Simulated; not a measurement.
# Zn12Sc, PBE: a self-consistent calculation at fixed positions

Program: an electronic-structure code (development build), plane waves with its own PAW datasets. The cell matches entry 1527690 of the Crystallography Open Database, at 1.037 times its volume per atom.

## Input

Lengths are in Å, energies in eV and positions fractional. Keys for the starting density, mixing and convergence are left out.

```yaml
crystal:
  lattice:
    - [0.0, 0.0, 5.202994]
    - [4.461011, -4.461011, 2.601497]
    - [4.461011, 4.461011, -2.601497]
  atoms:
    - { symbol: Zn, position: [0.5, 0.0, 0.5] }
    - { symbol: Zn, position: [0.5, 0.5, 0.0] }
    - { symbol: Zn, position: [0.0, 0.0, 0.5] }
    - { symbol: Zn, position: [0.0, 0.5, 0.0] }
    - { symbol: Sc, position: [0.0, 0.0, 0.0] }
    - { symbol: Zn, position: [0.0, 0.361, 0.361] }
    - { symbol: Zn, position: [0.361, 0.639, 0.361] }
    - { symbol: Zn, position: [0.0, 0.639, 0.639] }
    - { symbol: Zn, position: [0.639, 0.361, 0.639] }
    - { symbol: Zn, position: [0.5, 0.777, 0.777] }
    - { symbol: Zn, position: [0.277, 0.223, 0.777] }
    - { symbol: Zn, position: [0.5, 0.223, 0.223] }
    - { symbol: Zn, position: [0.723, 0.777, 0.223] }
kpoints:
  mp_grid: { grid: [4, 3, 3], shift: [0.0, 0.0, 0.0] }
magnetization:
  spin_polarized: false
scf:
  occupations: { method: fermi_dirac }
  lower_state_search: "off"
hamiltonian:
  pseudopotentials: { kind: paw }
  xc: pbe
basis:
  ecutwfc: 420
```

## Result

- Free energy: -41965.5725 eV per cell, -3228.1210 eV per atom (its zero depends on the PAW datasets)
- Energy extrapolated to zero smearing: -41965.4884 eV per cell
- Valence electrons: 155
- k-points at the start of the run: 14
- Spin: not polarised

Electrons near each atom are the smooth valence density's integral over a sphere (radii in Å: Zn 1.40, Sc 1.40). The spheres may overlap, only waves up to 11 Å⁻¹ are summed, and the values aren't ionic charges.

| Atom | Electrons |
|---|---|
| Zn 1 | 11.43 |
| Zn 2 | 11.43 |
| Zn 3 | 11.43 |
| Zn 4 | 11.43 |
| Sc 5 | 9.24 |
| Zn 6 | 11.26 |
| Zn 7 | 11.26 |
| Zn 8 | 11.26 |
| Zn 9 | 11.26 |
| Zn 10 | 11.35 |
| Zn 11 | 11.34 |
| Zn 12 | 11.35 |
| Zn 13 | 11.34 |

Long-wave Fourier components of the smooth valence density, as its integral over the cell times exp(-iG·r), in electrons:

| h k l | d, Å | Re | Im |
|---|---|---|---|
| 0 0 1 | 6.309 | -11.3 | 0.00 |
| 0 1 0 | 6.309 | -11.3 | 0.00 |
| 1 0 0 | 4.495 | -8.07 | 0.00 |
| 1 0 -1 | 4.495 | -8.06 | 0.00 |
| 1 1 0 | 4.495 | -8.06 | 0.00 |
| 1 1 -1 | 4.495 | -8.07 | 0.00 |
| 0 1 1 | 4.461 | -14.2 | 0.00 |
| 0 1 -1 | 4.461 | -14.2 | 0.00 |
| 1 0 1 | 3.166 | 5.78 | 0.00 |
| 1 0 -2 | 3.166 | 5.76 | 0.00 |
| 1 1 1 | 3.166 | 5.78 | 0.00 |
| 1 1 -2 | 3.166 | 5.76 | 0.00 |
| 1 2 0 | 3.166 | 5.76 | 0.00 |
| 1 2 -1 | 3.166 | 5.76 | 0.00 |

This state isn't known to be the ground state.
